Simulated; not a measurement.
# Eu4Ag4, PBE: a self-consistent calculation at fixed positions

Program: an electronic-structure code (development build), plane waves with its own PAW datasets. The cell matches entry 1509312 of the Crystallography Open Database, at 1.023 times its volume per atom.

## Input

Lengths are in Å, energies in eV and positions fractional. Keys for the starting density, mixing and convergence are left out.

```yaml
crystal:
  lattice:
    - [8.0988921, 0.0, 0.0]
    - [0.0, 4.80068707, 0.0]
    - [0.0, 0.0, 6.3061922]
  atoms:
    - { symbol: Eu, position: [0.179, 0.25, 0.135] }
    - { symbol: Eu, position: [0.321, 0.75, 0.635] }
    - { symbol: Eu, position: [0.679, 0.25, 0.365] }
    - { symbol: Eu, position: [0.821, 0.75, 0.865] }
    - { symbol: Ag, position: [0.056, 0.25, 0.62] }
    - { symbol: Ag, position: [0.444, 0.75, 0.12] }
    - { symbol: Ag, position: [0.556, 0.25, 0.88] }
    - { symbol: Ag, position: [0.944, 0.75, 0.38] }
kpoints:
  mp_grid: { grid: [3, 4, 3], shift: [0.0, 0.0, 0.0] }
magnetization:
  spin_polarized: true
scf:
  occupations: { method: fermi_dirac }
hamiltonian:
  pseudopotentials: { kind: paw }
  xc: pbe
basis:
  ecutwfc: 420
```

## Result

- Free energy: -65430.7810 eV per cell, -8178.8476 eV per atom (its zero depends on the PAW datasets)
- Energy extrapolated to zero smearing: -65430.6130 eV per cell
- Valence electrons: 144
- k-points at the start of the run: 12
- Spin: collinear
- Total spin moment of the cell: about 28.7 μB

Electrons near each atom are the smooth valence density's integral over a sphere (radii in Å: Eu 1.40, Ag 1.40). The spheres may overlap, only waves up to 11 Å⁻¹ are summed, and the values aren't ionic charges. The spin moments are the program's own, from other spheres that don't overlap.

| Atom | Electrons | Spin moment, μB |
|---|---|---|
| Eu 1 | 14.73 | 6.83 |
| Eu 2 | 14.73 | 6.83 |
| Eu 3 | 14.73 | 6.83 |
| Eu 4 | 14.73 | 6.83 |
| Ag 5 | 18.05 | 0.01 |
| Ag 6 | 18.05 | 0.01 |
| Ag 7 | 18.05 | 0.01 |
| Ag 8 | 18.05 | 0.01 |

Long-wave Fourier components of the smooth valence density, as its integral over the cell times exp(-iG·r), in electrons:

| h k l | d, Å | Re | Im |
|---|---|---|---|
| 1 0 1 | 4.976 | -29.3 | 0.00 |
| 1 0 -1 | 4.976 | -29.3 | 0.00 |
| 2 0 0 | 4.049 | 15.7 | 0.00 |
| 0 1 1 | 3.820 | 5.35 | 0.00 |
| 0 1 -1 | 3.820 | -5.35 | 0.00 |
| 1 1 1 | 3.455 | -11.9 | 0.00 |
| 1 1 -1 | 3.455 | -11.9 | 0.00 |
| 1 -1 1 | 3.455 | 11.9 | 0.00 |
| 1 -1 -1 | 3.455 | 11.9 | 0.00 |
| 2 0 1 | 3.407 | -0.70 | 0.00 |
| 2 0 -1 | 3.407 | 0.70 | 0.00 |
| 0 0 2 | 3.153 | -1.93 | 0.00 |
| 2 1 0 | 3.095 | -64.5 | 0.00 |
| 2 -1 0 | 3.095 | 64.5 | 0.00 |

This state isn't known to be the ground state.
